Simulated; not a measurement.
# OClNa3MnI2, r2SCAN: a self-consistent calculation at fixed positions

Program: an electronic-structure code (development build), plane waves with its own PAW datasets. The cell is a stack of two films. It was generated, and needn't be a real material.

## Input

Lengths are in Å, energies in eV and positions fractional. Keys for the starting density, mixing and convergence are left out.

```yaml
crystal:
  lattice:
    - [6.534668, -0.040137, -0.016966]
    - [-0.026363, 4.259093, -0.03824]
    - [-0.018844, -0.064661, 7.267281]
  atoms:
    - { symbol: O, position: [0.377578, 0.316682, 0.112553] }
    - { symbol: Cl, position: [0.880459, 0.840217, 0.111239] }
    - { symbol: Na, position: [0.376441, 0.814688, 0.105682] }
    - { symbol: Na, position: [0.12139, 0.32631, 0.327085] }
    - { symbol: Na, position: [0.627801, 0.31403, 0.323906] }
    - { symbol: Mn, position: [0.727053, 0.902254, 0.906402] }
    - { symbol: I, position: [0.95804, 0.392693, 0.754976] }
    - { symbol: I, position: [0.457348, 0.894691, 0.587438] }
kpoints:
  mp_grid: { grid: [3, 4, 3], shift: [0.5, 0.5, 0.5] }
magnetization:
  spin_polarized: true
scf:
  occupations: { method: fermi_dirac }
hamiltonian:
  pseudopotentials: { kind: paw }
  xc: r2scan
basis:
  ecutwfc: 500
```

## Result

- Free energy: -25081.6743 eV per cell, -3135.2093 eV per atom (its zero depends on the PAW datasets)
- Energy extrapolated to zero smearing: -25081.6737 eV per cell
- Valence electrons: 89
- k-points at the start of the run: 18
- Spin: collinear
- Total spin moment of the cell: about 5.0 μB

Electrons near each atom are the smooth valence density's integral over a sphere (radii in Å: O 0.95, Cl 1.28, Na 1.40, Mn 1.40, I 1.40). The spheres may overlap, only waves up to 11 Å⁻¹ are summed, and the values aren't ionic charges. The spin moments are the program's own, from other spheres that don't overlap.

| Atom | Electrons | Spin moment, μB |
|---|---|---|
| O 1 | 5.57 | 0.11 |
| Cl 2 | 6.79 | 0.07 |
| Na 3 | 8.57 | 0.00 |
| Na 4 | 8.24 | 0.00 |
| Na 5 | 8.35 | 0.00 |
| Mn 6 | 14.74 | 3.46 |
| I 7 | 15.15 | 0.10 |
| I 8 | 15.15 | 0.01 |

Long-wave Fourier components of the smooth valence density, as its integral over the cell times exp(-iG·r), in electrons:

| h k l | d, Å | Re | Im |
|---|---|---|---|
| 0 0 1 | 7.266 | 7.15 | 3.40 |
| 1 0 0 | 6.534 | -7.56 | 7.75 |
| 1 0 -1 | 4.872 | 17.5 | 0.23 |
| 1 0 1 | 4.846 | -6.33 | 17.9 |
| 0 1 0 | 4.258 | 6.98 | -0.74 |
| 0 1 -1 | 3.703 | 12.9 | 5.05 |
| 0 1 1 | 3.646 | -3.46 | 13.6 |
| 0 0 2 | 3.633 | -6.90 | -4.25 |
| 1 -1 0 | 3.588 | -14.5 | 19.1 |
| 1 1 0 | 3.547 | -21.6 | -7.58 |
| 2 0 0 | 3.267 | 8.92 | 10.0 |
| 1 -1 1 | 3.233 | 2.18 | -8.91 |
| 1 1 -1 | 3.211 | -11.1 | 28.5 |
| 1 -1 -1 | 3.202 | 25.5 | 17.3 |

This state isn't known to be the ground state.
